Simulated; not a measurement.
# ZnCl, RPBE: a self-consistent calculation at fixed positions

Program: an electronic-structure code (development build), plane waves with its own PAW datasets. The cell is a known structure type with other elements put in, at an estimated volume, with no exact symmetry. It was generated, and needn't be a real material.

## Input

Lengths are in Å, energies in eV and positions fractional. Keys for the starting density, mixing and convergence are left out.

```yaml
crystal:
  lattice:
    - [3.52868392, 0.027415, -0.01762651]
    - [0.027415, 3.54235225, -0.02157867]
    - [-0.01762651, -0.02157867, 3.5373395]
  atoms:
    - { symbol: Zn, position: [0.483876, 0.520158, 0.482296] }
    - { symbol: Cl, position: [0.014496, 0.01113, 0.99688] }
kpoints:
  mp_grid: { grid: [5, 5, 5], shift: [0.0, 0.5, 0.5] }
magnetization:
  spin_polarized: false
scf:
  occupations: { method: fermi_dirac }
  lower_state_search: "off"
hamiltonian:
  pseudopotentials: { kind: paw }
  xc: rpbe
basis:
  ecutwfc: 420
```

## Result

- Free energy: -4407.8701 eV per cell, -2203.9351 eV per atom (its zero depends on the PAW datasets)
- Energy extrapolated to zero smearing: -4407.8396 eV per cell
- Valence electrons: 19
- k-points at the start of the run: 63
- Spin: not polarised

Electrons near each atom are the smooth valence density's integral over a sphere (radii in Å: Zn 1.40, Cl 1.28). The spheres may overlap, only waves up to 11 Å⁻¹ are summed, and the values aren't ionic charges.

| Atom | Electrons |
|---|---|
| Zn 1 | 10.71 |
| Cl 2 | 6.13 |

Long-wave Fourier components of the smooth valence density, as its integral over the cell times exp(-iG·r), in electrons:

| h k l | d, Å | Re | Im |
|---|---|---|---|
| 0 1 0 | 3.542 | -4.72 | 0.84 |
| 0 0 1 | 3.537 | -4.73 | -0.92 |
| 1 0 0 | 3.528 | -4.76 | -1.30 |
| 1 1 0 | 2.519 | 10.1 | -0.61 |
| 0 1 -1 | 2.518 | 9.94 | -2.02 |
| 1 0 -1 | 2.510 | 10.1 | -0.36 |
| 0 1 1 | 2.488 | 10.0 | -0.24 |
| 1 0 1 | 2.486 | 9.86 | 1.40 |
| 1 -1 0 | 2.481 | 9.82 | 1.64 |
| 1 1 -1 | 2.067 | -5.09 | 0.63 |
| 1 1 1 | 2.037 | -5.10 | -0.76 |
| 1 -1 1 | 2.032 | -4.74 | -2.18 |
| 1 -1 -1 | 2.029 | -5.07 | -0.82 |
| 0 2 0 | 1.771 | 6.42 | -1.57 |

This state isn't known to be the ground state.
